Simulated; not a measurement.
# NSi, a composed functional: a self-consistent calculation at fixed positions

Program: an electronic-structure code (development build), plane waves with its own PAW datasets. The cell is a known structure type with other elements put in, at an estimated volume, with no exact symmetry. It was generated, and needn't be a real material.

## Input

Lengths are in Å, energies in eV and positions fractional. Keys for the starting density, mixing and convergence are left out.

```yaml
crystal:
  lattice:
    - [-0.07149875, 2.09518289, 2.06158613]
    - [2.05221964, -0.02299121, 2.01307858]
    - [2.00091295, 1.99536865, 0.02831549]
  atoms:
    - { symbol: "N", position: [0.484062, 0.514263, 0.499254] }
    - { symbol: Si, position: [0.00753, 0.995761, 0.993142] }
kpoints:
  mp_grid: { grid: [7, 7, 8], shift: [0.0, 0.5, 0.0] }
magnetization:
  spin_polarized: false
scf:
  occupations: { method: fermi_dirac }
  lower_state_search: "off"
hamiltonian:
  pseudopotentials: { kind: paw }
  xc: { exchange: { slater: 0.48, pbe: 0.52 }, correlation: lda }
basis:
  ecutwfc: 420
```

## Result

- Free energy: -1011.5327 eV per cell, -505.7664 eV per atom (its zero depends on the PAW datasets)
- Energy extrapolated to zero smearing: -1011.5238 eV per cell
- Valence electrons: 9
- k-points at the start of the run: 197
- Spin: not polarised

Electrons near each atom are the smooth valence density's integral over a sphere (radii in Å: N 1.02, Si 1.40). The spheres may overlap, only waves up to 11 Å⁻¹ are summed, and the values aren't ionic charges.

| Atom | Electrons |
|---|---|
| N 1 | 5.12 |
| Si 2 | 4.28 |

Long-wave Fourier components of the smooth valence density, as its integral over the cell times exp(-iG·r), in electrons:

| h k l | d, Å | Re | Im |
|---|---|---|---|
| 1 0 0 | 2.448 | -2.30 | -0.30 |
| 0 1 0 | 2.371 | -2.28 | 0.25 |
| 1 1 1 | 2.338 | -2.28 | -0.03 |
| 0 0 1 | 2.295 | -2.26 | 0.00 |
| 0 1 1 | 2.059 | 2.37 | -0.20 |
| 1 0 1 | 2.053 | 2.35 | 0.24 |
| 1 1 0 | 2.022 | 2.28 | 0.02 |
| 1 -1 0 | 1.499 | 0.86 | 0.22 |
| 2 1 1 | 1.468 | 0.79 | 0.12 |
| 1 0 -1 | 1.449 | 0.73 | 0.11 |
| 1 2 1 | 1.437 | 0.70 | -0.08 |
| 0 1 -1 | 1.415 | 0.65 | -0.08 |
| 1 1 2 | 1.413 | 0.65 | 0.00 |
| 2 0 1 | 1.272 | -0.70 | -0.11 |

This state isn't known to be the ground state.
